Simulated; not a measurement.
# TiF6Sc, r2SCAN: a self-consistent calculation at fixed positions

Program: an electronic-structure code (development build), plane waves with its own PAW datasets. The cell is a known structure type with other elements put in, then strained and with its atoms displaced. It was generated, and needn't be a real material.

## Input

Lengths are in Å, energies in eV and positions fractional. Keys for the starting density, mixing and convergence are left out.

```yaml
crystal:
  lattice:
    - [-0.006544, 4.090544, 4.106197]
    - [4.15466, 0.014508, 4.085144]
    - [4.217078, 4.13191, -0.047909]
  atoms:
    - { symbol: Ti, position: [0.490995, 0.504277, 0.529225] }
    - { symbol: F, position: [0.283454, 0.256725, 0.739849] }
    - { symbol: F, position: [0.752411, 0.80073, 0.242645] }
    - { symbol: F, position: [0.727876, 0.249938, 0.207667] }
    - { symbol: F, position: [0.214897, 0.791999, 0.781541] }
    - { symbol: F, position: [0.298833, 0.730376, 0.225449] }
    - { symbol: F, position: [0.788932, 0.215564, 0.741234] }
    - { symbol: Sc, position: [0.066501, 0.990835, 0.995642] }
kpoints:
  mp_grid: { grid: [4, 4, 4], shift: [0.0, 0.5, 0.0] }
magnetization:
  spin_polarized: true
scf:
  occupations: { method: gaussian, width: 0.0284 }
hamiltonian:
  pseudopotentials: { kind: paw }
  xc: r2scan
basis:
  ecutwfc: 500
```

## Result

- Free energy: -9514.8672 eV per cell, -1189.3584 eV per atom (its zero depends on the PAW datasets)
- Energy extrapolated to zero smearing: -9514.8672 eV per cell
- Valence electrons: 65
- k-points at the start of the run: 32
- Spin: collinear
- Total spin moment of the cell: about 1.0 μB

Electrons near each atom are the smooth valence density's integral over a sphere (radii in Å: Ti 1.40, F 0.96, Sc 1.40). The spheres may overlap, only waves up to 11 Å⁻¹ are summed, and the values aren't ionic charges. The spin moments are the program's own, from other spheres that don't overlap.

| Atom | Electrons | Spin moment, μB |
|---|---|---|
| Ti 1 | 10.66 | 0.71 |
| F 2 | 6.79 | 0.00 |
| F 3 | 6.71 | -0.01 |
| F 4 | 6.71 | 0.00 |
| F 5 | 6.81 | 0.00 |
| F 6 | 6.78 | 0.00 |
| F 7 | 6.71 | 0.00 |
| Sc 8 | 10.51 | 0.00 |

Long-wave Fourier components of the smooth valence density, as its integral over the cell times exp(-iG·r), in electrons:

| h k l | d, Å | Re | Im |
|---|---|---|---|
| 0 0 1 | 4.835 | 2.72 | 1.92 |
| 1 0 0 | 4.771 | -2.73 | -3.20 |
| 1 1 1 | 4.761 | 3.16 | -1.01 |
| 0 1 0 | 4.740 | 3.08 | 0.22 |
| 0 1 1 | 4.188 | 28.7 | 1.88 |
| 1 1 0 | 4.119 | 28.5 | 0.52 |
| 1 0 1 | 4.104 | 27.5 | 0.09 |
| 1 0 -1 | 2.961 | 1.29 | -4.72 |
| 1 1 2 | 2.951 | 3.05 | -8.42 |
| 0 1 -1 | 2.917 | 2.43 | 1.36 |
| 1 2 1 | 2.913 | 3.87 | 3.76 |
| 1 -1 0 | 2.912 | 2.80 | -0.12 |
| 2 1 1 | 2.898 | 0.72 | 4.54 |
| 0 1 2 | 2.540 | -7.07 | 3.68 |

This state isn't known to be the ground state.
